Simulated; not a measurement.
# SbBa2O6Nd, PBE: a self-consistent calculation at fixed positions

Program: an electronic-structure code (development build), plane waves with its own PAW datasets. The cell is disordered. It was generated, and needn't be a real material.

## Input

Lengths are in Å, energies in eV and positions fractional. Keys for the starting density, mixing and convergence are left out.

```yaml
crystal:
  lattice:
    - [5.923966, 0.179942, -0.176352]
    - [-0.14487, 4.7398, 0.499038]
    - [0.332064, 0.816607, 6.280705]
  atoms:
    - { symbol: Sb, position: [0.520563, 0.868138, 0.491396] }
    - { symbol: Ba, position: [0.236355, 0.743166, 0.106987] }
    - { symbol: Ba, position: [0.088521, 0.184812, 0.593305] }
    - { symbol: O, position: [0.849416, 0.484734, 0.268289] }
    - { symbol: O, position: [0.377494, 0.204468, 0.236091] }
    - { symbol: O, position: [0.850504, 0.665227, 0.501023] }
    - { symbol: O, position: [0.928739, 0.273033, 0.087835] }
    - { symbol: O, position: [0.840692, 0.992519, 0.310354] }
    - { symbol: O, position: [0.526733, 0.381703, 0.400717] }
    - { symbol: Nd, position: [0.582011, 0.326937, 0.844362] }
kpoints:
  mp_grid: { grid: [3, 4, 3], shift: [0.5, 0.5, 0.0] }
magnetization:
  spin_polarized: false
scf:
  occupations: { method: fermi_dirac }
  lower_state_search: "off"
hamiltonian:
  pseudopotentials: { kind: paw }
  xc: pbe
basis:
  ecutwfc: 420
```

## Result

- Free energy: -29106.8097 eV per cell, -2910.6810 eV per atom (its zero depends on the PAW datasets)
- Energy extrapolated to zero smearing: -29106.4280 eV per cell
- Valence electrons: 85
- k-points at the start of the run: 18
- Spin: not polarised

Electrons near each atom are the smooth valence density's integral over a sphere (radii in Å: Sb 1.40, Ba 1.40, O 0.95, Nd 1.40). The spheres may overlap, only waves up to 11 Å⁻¹ are summed, and the values aren't ionic charges.

| Atom | Electrons |
|---|---|
| Sb 1 | 13.21 |
| Ba 2 | 7.45 |
| Ba 3 | 7.46 |
| O 4 | 5.41 |
| O 5 | 5.60 |
| O 6 | 5.54 |
| O 7 | 5.46 |
| O 8 | 5.49 |
| O 9 | 5.49 |
| Nd 10 | 11.56 |

Long-wave Fourier components of the smooth valence density, as its integral over the cell times exp(-iG·r), in electrons:

| h k l | d, Å | Re | Im |
|---|---|---|---|
| 0 0 1 | 6.170 | -14.6 | -14.5 |
| 1 0 0 | 5.927 | -10.4 | 9.19 |
| 0 1 0 | 4.640 | -0.50 | -9.18 |
| 1 0 1 | 4.336 | 6.97 | -11.4 |
| 1 0 -1 | 4.215 | 5.69 | -0.90 |
| 0 1 1 | 4.202 | -4.59 | -11.6 |
| 1 -1 0 | 3.671 | -2.91 | -5.67 |
| 1 1 0 | 3.636 | -0.74 | -5.31 |
| 1 1 1 | 3.445 | 16.6 | 9.27 |
| 1 -1 -1 | 3.411 | -8.57 | -7.56 |
| 0 1 -1 | 3.356 | -7.77 | -9.39 |
| 0 0 2 | 3.085 | 4.41 | 3.64 |
| 2 0 0 | 2.963 | 12.6 | 7.34 |
| 1 -1 1 | 2.949 | -5.65 | -2.07 |

This state isn't known to be the ground state.
